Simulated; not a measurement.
# Ir2S2Tl, a composed functional: a self-consistent calculation at fixed positions

Program: an electronic-structure code (development build), plane waves with its own PAW datasets. The cell is a known structure type with other elements put in, at an estimated volume. It was generated, and needn't be a real material.

## Input

Lengths are in Å, energies in eV and positions fractional. Keys for the starting density, mixing and convergence are left out.

```yaml
crystal:
  lattice:
    - [0.0, 3.891366, 0.0]
    - [3.891366, 0.0, 0.0]
    - [1.945683, 1.945683, -6.552314]
  atoms:
    - { symbol: Ir, position: [0.75, 0.25, 0.5] }
    - { symbol: Ir, position: [0.25, 0.75, 0.5] }
    - { symbol: S, position: [0.36, 0.36, 0.28] }
    - { symbol: S, position: [0.64, 0.64, 0.72] }
    - { symbol: Tl, position: [0.0, 0.0, 0.0] }
kpoints:
  mp_grid: { grid: [3, 3, 2], shift: [0, 0, 0] }
magnetization:
  spin_polarized: false
scf:
  occupations: { method: fermi_dirac }
hamiltonian:
  pseudopotentials: { kind: paw }
  xc: { exchange: pbesol, correlation: pbesol, exx: { coeff: 0.361 } }
basis:
  ecutwfc: 420
```

## Result

The hybrid ran on the mesh above. Its free energy and density were then corrected to a 5×5×3 mesh, by adding the change that a PBEsol run showed between the two meshes.

- Free energy: -36845.8874 eV per cell, -7369.1775 eV per atom (its zero depends on the PAW datasets)
- Valence electrons: 59
- k-points at the start of the run: 8
- Spin: not polarised

Electrons near each atom are the smooth valence density's integral over a sphere (radii in Å: Ir 1.40, S 1.32, Tl 1.40). The spheres may overlap, only waves up to 11 Å⁻¹ are summed, and the values aren't ionic charges.

| Atom | Electrons |
|---|---|
| Ir 1 | 16.16 |
| Ir 2 | 16.16 |
| S 3 | 5.49 |
| S 4 | 5.49 |
| Tl 5 | 11.13 |

Long-wave Fourier components of the smooth valence density, as its integral over the cell times exp(-iG·r), in electrons:

| h k l | d, Å | Re | Im |
|---|---|---|---|
| 0 0 1 | 6.552 | -20.9 | 0.00 |
| 0 1 0 | 3.730 | 4.01 | 0.00 |
| 0 1 1 | 3.730 | 4.01 | 0.00 |
| 1 0 0 | 3.730 | 4.01 | 0.00 |
| 1 0 1 | 3.730 | 4.01 | 0.00 |
| 0 0 2 | 3.276 | 23.6 | 0.00 |
| 0 1 2 | 2.906 | 10.7 | 0.00 |
| 0 1 -1 | 2.906 | 10.7 | 0.00 |
| 1 0 2 | 2.906 | 10.7 | 0.00 |
| 1 0 -1 | 2.906 | 10.7 | 0.00 |
| 1 1 1 | 2.752 | -7.53 | 0.00 |
| 1 -1 0 | 2.752 | -7.53 | 0.00 |
| 1 1 0 | 2.537 | 21.5 | 0.00 |
| 1 1 2 | 2.537 | 21.5 | 0.00 |

This state isn't known to be the ground state.
